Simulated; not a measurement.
# Au6Sn8Li2, a composed functional: a self-consistent calculation at fixed positions

Program: an electronic-structure code (development build), plane waves with its own PAW datasets. The cell matches entry 7209416 of the Crystallography Open Database, at 0.995 times its volume per atom.

## Input

Lengths are in Å, energies in eV and positions fractional. Keys for the starting density, mixing and convergence are left out.

```yaml
crystal:
  lattice:
    - [4.474791, 0.0, 0.0]
    - [-2.237396, 3.875285, 0.0]
    - [0.0, 0.0, 20.518901]
  atoms:
    - { symbol: Au, position: [0.3333, 0.6667, 0.34576] }
    - { symbol: Au, position: [0.6666, 0.3333, 0.84576] }
    - { symbol: Sn, position: [0.0, 0.0, 0.02937] }
    - { symbol: Sn, position: [0.0, 0.0, 0.52937] }
    - { symbol: Au, position: [0.0, 0.0, 0.16473] }
    - { symbol: Au, position: [0.0, 0.0, 0.66473] }
    - { symbol: Au, position: [0.3333, 0.6667, 0.48426] }
    - { symbol: Au, position: [0.6666, 0.3333, 0.98426] }
    - { symbol: Sn, position: [0.6667, 0.3333, 0.40817] }
    - { symbol: Sn, position: [0.3334, 0.6667, 0.90817] }
    - { symbol: Sn, position: [0.0, 0.0, 0.29581] }
    - { symbol: Sn, position: [0.0, 0.0, 0.79581] }
    - { symbol: Sn, position: [0.6667, 0.3333, 0.12513] }
    - { symbol: Sn, position: [0.3334, 0.6667, 0.62513] }
    - { symbol: Li, position: [0.3333, 0.6667, 0.211] }
    - { symbol: Li, position: [0.6666, 0.3333, 0.711] }
kpoints:
  mp_grid: { grid: [5, 5, 1], shift: [0.0, 0.0, 0.5] }
magnetization:
  spin_polarized: false
scf:
  occupations: { method: gaussian, width: 0.1513 }
  lower_state_search: "off"
hamiltonian:
  pseudopotentials: { kind: paw }
  xc: { exchange: slater, correlation: none }
basis:
  ecutwfc: 420
```

## Result

- Free energy: -122230.4577 eV per cell, -7639.4036 eV per atom (its zero depends on the PAW datasets)
- Energy extrapolated to zero smearing: -122230.4001 eV per cell
- Valence electrons: 232
- k-points at the start of the run: 9
- Spin: not polarised

Electrons near each atom are the smooth valence density's integral over a sphere (radii in Å: Au 1.40, Sn 1.40, Li 1.40). The spheres may overlap, only waves up to 11 Å⁻¹ are summed, and the values aren't ionic charges.

| Atom | Electrons |
|---|---|
| Au 1 | 17.93 |
| Au 2 | 17.93 |
| Sn 3 | 12.29 |
| Sn 4 | 12.29 |
| Au 5 | 18.01 |
| Au 6 | 18.01 |
| Au 7 | 17.93 |
| Au 8 | 17.93 |
| Sn 9 | 12.17 |
| Sn 10 | 12.17 |
| Sn 11 | 12.28 |
| Sn 12 | 12.28 |
| Sn 13 | 12.31 |
| Sn 14 | 12.31 |
| Li 15 | 2.78 |
| Li 16 | 2.78 |

Long-wave Fourier components of the smooth valence density, as the integral over the cell of the density times exp(-iG·r), in electrons:

| h k l | d, Å | Re | Im |
|---|---|---|---|
| 0 0 2 | 10.259 | 13.3 | 9.07 |
| 0 0 4 | 5.130 | -20.5 | 2.70 |
| 0 1 0 | 3.875 | 17.5 | 0.00 |
| 1 0 0 | 3.875 | 17.4 | 0.00 |
| 1 -1 0 | 3.875 | 17.4 | 0.00 |
| 0 1 1 | 3.808 | 4.74 | -34.4 |
| 0 1 -1 | 3.808 | -4.74 | -34.4 |
| 1 0 1 | 3.808 | -4.75 | 34.4 |
| 1 0 -1 | 3.808 | 4.72 | 34.4 |
| 1 -1 1 | 3.808 | 4.75 | -34.4 |
| 1 -1 -1 | 3.808 | -4.72 | -34.4 |
| 0 1 2 | 3.625 | -21.5 | -33.6 |
| 0 1 -2 | 3.625 | -21.5 | 33.6 |
| 1 0 2 | 3.625 | -21.5 | -33.6 |

This state isn't known to be the ground state.
